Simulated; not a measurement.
# Ba2O6Pb2, a composed functional: a self-consistent calculation at fixed positions

Program: an electronic-structure code (development build), plane waves with its own PAW datasets. The cell matches entry 1528128 of the Crystallography Open Database, at 0.993 times its volume per atom.

## Input

Lengths are in Å, energies in eV and positions fractional. Keys for the starting density, mixing and convergence are left out.

```yaml
crystal:
  lattice:
    - [-2.99601617, 4.22744016, 3.0239464]
    - [2.99601617, -4.22744016, 3.0239464]
    - [2.99601617, 4.22744016, -3.0239464]
  atoms:
    - { symbol: Ba, position: [0.2467, 0.9967, 0.25] }
    - { symbol: Ba, position: [0.7533, 0.0033, 0.75] }
    - { symbol: O, position: [0.2187, 0.5, 0.2187] }
    - { symbol: O, position: [0.7813, 0.0, 0.2813] }
    - { symbol: O, position: [0.7813, 0.5, 0.7813] }
    - { symbol: O, position: [0.2187, 0.0, 0.7187] }
    - { symbol: O, position: [0.6953, 0.4453, 0.25] }
    - { symbol: O, position: [0.3047, 0.5547, 0.75] }
    - { symbol: Pb, position: [0.5, 0.5, 0.0] }
    - { symbol: Pb, position: [0.0, 0.5, 0.5] }
kpoints:
  mp_grid: { grid: [4, 4, 4], shift: [0.0, 0.0, 0.0] }
magnetization:
  spin_polarized: false
scf:
  occupations: { method: fermi_dirac }
  lower_state_search: "off"
hamiltonian:
  pseudopotentials: { kind: paw }
  xc: { exchange: rpbe, correlation: lda }
basis:
  ecutwfc: 420
```

## Result

- Free energy: -39547.0026 eV per cell, -3954.7003 eV per atom (its zero depends on the PAW datasets)
- Energy extrapolated to zero smearing: -39546.9953 eV per cell
- Valence electrons: 84
- k-points at the start of the run: 18
- Spin: not polarised

Electrons near each atom are the smooth valence density's integral over a sphere (radii in Å: Ba 1.40, O 0.95, Pb 1.40). The spheres may overlap, only waves up to 11 Å⁻¹ are summed, and the values aren't ionic charges.

| Atom | Electrons |
|---|---|
| Ba 1 | 7.41 |
| Ba 2 | 7.41 |
| O 3 | 5.72 |
| O 4 | 5.72 |
| O 5 | 5.72 |
| O 6 | 5.72 |
| O 7 | 5.72 |
| O 8 | 5.72 |
| Pb 9 | 12.28 |
| Pb 10 | 12.28 |

Long-wave Fourier components of the smooth valence density, as its integral over the cell times exp(-iG·r), in electrons:

| h k l | d, Å | Re | Im |
|---|---|---|---|
| 0 1 -1 | 4.919 | -0.87 | 0.00 |
| 1 0 0 | 4.919 | 0.87 | 0.00 |
| 0 1 0 | 4.257 | -18.3 | 0.00 |
| 1 0 -1 | 4.257 | -18.3 | 0.00 |
| 1 -1 1 | 4.227 | 17.3 | 0.00 |
| 1 1 -1 | 3.024 | 10.6 | 0.00 |
| 0 1 -2 | 2.999 | -13.1 | 0.00 |
| 1 0 1 | 2.999 | -13.1 | 0.00 |
| 1 -2 1 | 2.999 | -13.1 | 0.00 |
| 2 -1 0 | 2.999 | -13.1 | 0.00 |
| 1 -1 -1 | 2.996 | 12.5 | 0.00 |
| 0 2 -1 | 2.572 | -5.40 | 0.00 |
| 1 1 0 | 2.572 | 5.40 | 0.00 |
| 1 1 -2 | 2.572 | -5.40 | 0.00 |

This state isn't known to be the ground state.
